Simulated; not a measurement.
# Cr3Sn3Yb3, PBE: a self-consistent calculation at fixed positions

Program: an electronic-structure code (development build), plane waves with its own PAW datasets. The cell is a known structure type with other elements put in, at an estimated volume. It was generated, and needn't be a real material.

## Input

Lengths are in Å, energies in eV and positions fractional. Keys for the starting density, mixing and convergence are left out.

```yaml
crystal:
  lattice:
    - [2.31859658, 4.01592418, 0.0]
    - [-2.31859658, 4.01592418, 0.0]
    - [0.0, 0.0, 10.52174624]
  atoms:
    - { symbol: Cr, position: [0.3333, 0.3334, 0.1849] }
    - { symbol: Cr, position: [0.3334, 0.3333, 0.8151] }
    - { symbol: Sn, position: [0.3333, 0.3334, 0.5] }
    - { symbol: Yb, position: [0.0, 0.0, 0.33333] }
    - { symbol: Yb, position: [0.0, 0.0, 0.66667] }
    - { symbol: Yb, position: [0.0, 0.0, 0.0] }
    - { symbol: Cr, position: [0.6667, 0.6666, 0.5] }
    - { symbol: Sn, position: [0.6667, 0.6666, 0.14605] }
    - { symbol: Sn, position: [0.6666, 0.6667, 0.85395] }
kpoints:
  mp_grid: { grid: [5, 5, 2], shift: [0.0, 0.0, 0.0] }
magnetization:
  spin_polarized: true
scf:
  occupations: { method: fermi_dirac }
hamiltonian:
  pseudopotentials: { kind: paw }
  xc: pbe
basis:
  ecutwfc: 420
```

## Result

- Free energy: -69591.5165 eV per cell, -7732.3907 eV per atom (its zero depends on the PAW datasets)
- Energy extrapolated to zero smearing: -69591.3313 eV per cell
- Valence electrons: 156
- k-points at the start of the run: 26
- Spin: collinear
- Total spin moment of the cell: about 4.2 μB

Electrons near each atom are the smooth valence density's integral over a sphere (radii in Å: Cr 1.40, Sn 1.40, Yb 1.40). The spheres may overlap, only waves up to 11 Å⁻¹ are summed, and the values aren't ionic charges. The spin moments are the program's own, from other spheres that don't overlap.

| Atom | Electrons | Spin moment, μB |
|---|---|---|
| Cr 1 | 13.15 | -3.43 |
| Cr 2 | 13.15 | 3.48 |
| Sn 3 | 12.52 | -0.04 |
| Yb 4 | 22.10 | -0.07 |
| Yb 5 | 22.09 | 0.12 |
| Yb 6 | 22.13 | 0.01 |
| Cr 7 | 13.18 | 3.48 |
| Sn 8 | 12.51 | 0.06 |
| Sn 9 | 12.51 | -0.06 |

Long-wave Fourier components of the smooth valence density, as its integral over the cell times exp(-iG·r), in electrons:

| h k l | d, Å | Re | Im |
|---|---|---|---|
| 0 0 1 | 10.522 | 0.11 | 0.00 |
| 0 0 2 | 5.261 | 1.07 | -0.01 |
| 0 1 0 | 4.016 | 25.3 | -0.79 |
| 1 0 0 | 4.016 | 25.3 | -0.79 |
| 1 1 0 | 4.016 | 25.3 | 0.79 |
| 0 1 1 | 3.752 | 0.06 | 2.03 |
| 0 1 -1 | 3.752 | 0.07 | 2.02 |
| 1 0 1 | 3.752 | 0.04 | 2.01 |
| 1 0 -1 | 3.752 | 0.06 | 2.04 |
| 1 1 1 | 3.752 | 0.06 | -2.03 |
| 1 1 -1 | 3.752 | 0.05 | -2.02 |
| 0 0 3 | 3.507 | -2.76 | 0.01 |
| 0 1 2 | 3.192 | -0.27 | 8.63 |
| 0 1 -2 | 3.192 | -0.28 | 8.59 |

This state isn't known to be the ground state.
